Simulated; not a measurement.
# BeK4Cd2, r2SCAN: a self-consistent calculation at fixed positions

Program: an electronic-structure code (development build), plane waves with its own PAW datasets. The cell is a known structure type with other elements put in, then strained and with its atoms displaced. It was generated, and needn't be a real material.

## Input

Lengths are in Å, energies in eV and positions fractional. Keys for the starting density, mixing and convergence are left out.

```yaml
crystal:
  lattice:
    - [2.863176, 4.958789, 0.022219]
    - [-2.867522, 4.961298, -0.00039]
    - [0.035677, -3.287613, 8.68378]
  atoms:
    - { symbol: Be, position: [0.997597, 0.019223, 0.002143] }
    - { symbol: K, position: [0.417559, 0.34674, 0.123287] }
    - { symbol: K, position: [0.63844, 0.647719, 0.871537] }
    - { symbol: Cd, position: [0.066896, 0.076768, 0.226189] }
    - { symbol: Cd, position: [0.923671, 0.920113, 0.761534] }
    - { symbol: K, position: [0.216395, 0.221673, 0.636998] }
    - { symbol: K, position: [0.781083, 0.772723, 0.372434] }
kpoints:
  mp_grid: { grid: [4, 4, 2], shift: [0.0, 0.0, 0.0] }
magnetization:
  spin_polarized: false
scf:
  occupations: { method: fermi_dirac }
  lower_state_search: "off"
hamiltonian:
  pseudopotentials: { kind: paw }
  xc: r2scan
basis:
  ecutwfc: 500
```

## Result

- Free energy: -22796.6481 eV per cell, -3256.6640 eV per atom (its zero depends on the PAW datasets)
- Energy extrapolated to zero smearing: -22796.5748 eV per cell
- Valence electrons: 78
- k-points at the start of the run: 20
- Spin: not polarised

Electrons near each atom are the smooth valence density's integral over a sphere (radii in Å: Be 1.31, K 1.40, Cd 1.40). The spheres may overlap, only waves up to 11 Å⁻¹ are summed, and the values aren't ionic charges.

| Atom | Electrons |
|---|---|
| Be 1 | 2.41 |
| K 2 | 7.86 |
| K 3 | 7.85 |
| Cd 4 | 18.94 |
| Cd 5 | 18.89 |
| K 6 | 7.84 |
| K 7 | 7.84 |

Long-wave Fourier components of the smooth valence density, as its integral over the cell times exp(-iG·r), in electrons:

| h k l | d, Å | Re | Im |
|---|---|---|---|
| 0 0 1 | 8.691 | 6.53 | 0.65 |
| 1 0 0 | 4.881 | 24.4 | 2.80 |
| 0 1 0 | 4.872 | 25.5 | 0.04 |
| 1 1 -1 | 4.869 | 25.7 | 1.97 |
| 0 1 -1 | 4.646 | 11.3 | -1.23 |
| 1 1 0 | 4.643 | 7.56 | 0.50 |
| 1 0 -1 | 4.622 | 6.47 | -0.32 |
| 0 0 2 | 4.345 | -31.7 | -2.44 |
| 1 0 1 | 3.965 | -14.3 | 1.05 |
| 0 1 1 | 3.940 | -15.2 | -1.19 |
| 1 1 -2 | 3.939 | -18.1 | 3.14 |
| 0 1 -2 | 3.604 | -1.10 | 2.16 |
| 1 1 1 | 3.602 | -3.33 | -2.95 |
| 1 0 -2 | 3.578 | -4.17 | 0.36 |

This state isn't known to be the ground state.
